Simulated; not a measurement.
# K2Sn2Sb2, PBE: a self-consistent calculation at fixed positions

Program: an electronic-structure code (development build), plane waves with its own PAW datasets. The cell is strained, with displaced atoms. It was generated, and needn't be a real material.

## Input

Lengths are in Å, energies in eV and positions fractional. Keys for the starting density, mixing and convergence are left out.

```yaml
crystal:
  lattice:
    - [2.290908, 3.753909, -0.011984]
    - [-2.155726, 3.675862, 0.043727]
    - [-0.168299, 0.055365, 12.958403]
  atoms:
    - { symbol: K, position: [0.320719, 0.327122, 0.703114], spin: 0.1667 }
    - { symbol: K, position: [0.670787, 0.677167, 0.193293], spin: 0.1667 }
    - { symbol: Sn, position: [0.009665, 0.99988, 0.002433], spin: 0.1667 }
    - { symbol: Sn, position: [0.018499, 0.006714, 0.499254], spin: 0.1667 }
    - { symbol: Sb, position: [0.387485, 0.318801, 0.385252], spin: 0.1667 }
    - { symbol: Sb, position: [0.663897, 0.688496, 0.895047], spin: 0.1667 }
kpoints:
  mp_grid: { grid: [5, 5, 2], shift: [0.5, 0.5, 0.0] }
magnetization:
  spin_polarized: true
scf:
  occupations: { method: fermi_dirac, width: 0.0234 }
hamiltonian:
  pseudopotentials: { kind: paw }
  xc: pbe
basis:
  ecutwfc: 420
total_charge: 1.0
```

## Result

- Free energy: -28101.0722 eV per cell, -4683.5120 eV per atom (its zero depends on the PAW datasets)
- Energy extrapolated to zero smearing: -28101.0691 eV per cell
- Valence electrons: 75
- k-points at the start of the run: 26
- Spin: collinear, with every site's spin moment under 0.01 μB

Electrons near each atom are the smooth valence density's integral over a sphere (radii in Å: K 1.40, Sn 1.40, Sb 1.40). The spheres may overlap, only waves up to 11 Å⁻¹ are summed, and the values aren't ionic charges.

| Atom | Electrons |
|---|---|
| K 1 | 7.81 |
| K 2 | 7.82 |
| Sn 3 | 12.18 |
| Sn 4 | 12.14 |
| Sb 5 | 13.04 |
| Sb 6 | 13.08 |

Long-wave Fourier components of the smooth valence density, as its integral over the cell times exp(-iG·r), in electrons:

| h k l | d, Å | Re | Im |
|---|---|---|---|
| 0 0 1 | 12.955 | 1.07 | -0.80 |
| 0 0 2 | 6.477 | 17.2 | 16.3 |
| 0 0 3 | 4.318 | 1.14 | -0.59 |
| 1 0 0 | 3.875 | 0.45 | 0.32 |
| 0 1 0 | 3.754 | 5.54 | -0.12 |
| 1 0 -1 | 3.730 | 1.41 | 14.1 |
| 1 1 0 | 3.713 | 2.98 | -0.52 |
| 1 0 1 | 3.694 | 1.61 | 18.0 |
| 0 1 1 | 3.631 | -2.00 | 18.3 |
| 0 1 -1 | 3.580 | 2.12 | 18.0 |
| 1 1 1 | 3.578 | -0.30 | -18.1 |
| 1 1 -1 | 3.561 | -5.28 | -13.5 |
| 1 0 -2 | 3.351 | 20.9 | 9.50 |
| 1 0 2 | 3.300 | 17.8 | -9.06 |

This state isn't known to be the ground state.
